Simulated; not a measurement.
# Pt5AsMnNbF3, PBE: a self-consistent calculation at fixed positions

Program: an electronic-structure code (development build), plane waves with its own PAW datasets. The cell is a stack of two films. It was generated, and needn't be a real material.

## Input

Lengths are in Å, energies in eV and positions fractional. Keys for the starting density, mixing and convergence are left out.

```yaml
crystal:
  lattice:
    - [3.892502, -0.018865, -0.015063]
    - [0.018865, -3.871261, -0.011987]
    - [-0.044352, 0.035296, 11.401401]
  atoms:
    - { symbol: Pt, position: [0.404823, 0.491935, 0.098597], spin: 0.0 }
    - { symbol: Pt, position: [0.913091, 0.924169, 0.077782], spin: 0.0 }
    - { symbol: Pt, position: [0.424733, 0.477438, 0.361941], spin: 0.0 }
    - { symbol: Pt, position: [0.930917, 0.888522, 0.364153], spin: 0.0 }
    - { symbol: Pt, position: [0.901495, 0.429099, 0.540819], spin: 0.0 }
    - { symbol: As, position: [0.935581, 0.43792, 0.226833], spin: 0.0 }
    - { symbol: Mn, position: [0.461566, 0.960402, 0.529853], spin: 4.5 }
    - { symbol: Nb, position: [0.858588, 0.065819, 0.871534], spin: 1.0 }
    - { symbol: F, position: [0.843127, 0.576366, 0.882724], spin: 0.0 }
    - { symbol: F, position: [0.401591, 0.089131, 0.872907], spin: 0.0 }
    - { symbol: F, position: [0.855657, 0.136706, 0.706404], spin: 0.0 }
kpoints:
  mp_grid: { grid: [5, 5, 2], shift: [0.0, 0.0, 0.5] }
magnetization:
  spin_polarized: true
scf:
  occupations: { method: fermi_dirac, width: 0.0251 }
hamiltonian:
  pseudopotentials: { kind: paw }
  xc: pbe
basis:
  ecutwfc: 420
```

## Result

- Free energy: -78345.5736 eV per cell, -7122.3249 eV per atom (its zero depends on the PAW datasets)
- Energy extrapolated to zero smearing: -78345.5670 eV per cell
- Valence electrons: 154
- k-points at the start of the run: 25
- Spin: collinear
- Total spin moment of the cell: about 4.8 μB

Electrons near each atom are the smooth valence density's integral over a sphere (radii in Å: Pt 1.40, As 1.40, Mn 1.40, Nb 1.40, F 0.96). The spheres may overlap, only waves up to 11 Å⁻¹ are summed, and the values aren't ionic charges. The spin moments are the program's own, from other spheres that don't overlap.

| Atom | Electrons | Spin moment, μB |
|---|---|---|
| Pt 1 | 17.16 | 0.00 |
| Pt 2 | 17.25 | -0.01 |
| Pt 3 | 17.30 | 0.10 |
| Pt 4 | 17.32 | 0.09 |
| Pt 5 | 17.01 | 0.18 |
| As 6 | 14.85 | -0.01 |
| Mn 7 | 14.24 | 3.94 |
| Nb 8 | 12.46 | 0.07 |
| F 9 | 6.85 | 0.00 |
| F 10 | 6.87 | 0.00 |
| F 11 | 6.76 | 0.02 |

Long-wave Fourier components of the smooth valence density, as its integral over the cell times exp(-iG·r), in electrons:

| h k l | d, Å | Re | Im |
|---|---|---|---|
| 0 0 1 | 11.401 | -5.63 | -26.7 |
| 0 0 2 | 5.700 | 17.0 | 6.80 |
| 1 0 0 | 3.892 | 17.8 | 21.1 |
| 0 1 0 | 3.871 | -4.12 | -3.47 |
| 0 0 3 | 3.800 | -14.0 | -3.35 |
| 1 0 -1 | 3.692 | 13.2 | 3.43 |
| 1 0 1 | 3.675 | -3.55 | -1.94 |
| 0 1 -1 | 3.672 | -7.00 | -21.7 |
| 0 1 1 | 3.659 | 14.7 | 23.8 |
| 1 0 -2 | 3.226 | -8.69 | -1.32 |
| 0 1 -2 | 3.212 | 12.0 | -0.46 |
| 1 0 2 | 3.203 | -12.7 | -3.67 |
| 0 1 2 | 3.193 | 5.13 | 16.4 |
| 0 0 4 | 2.850 | -24.9 | -27.5 |

This state isn't known to be the ground state.
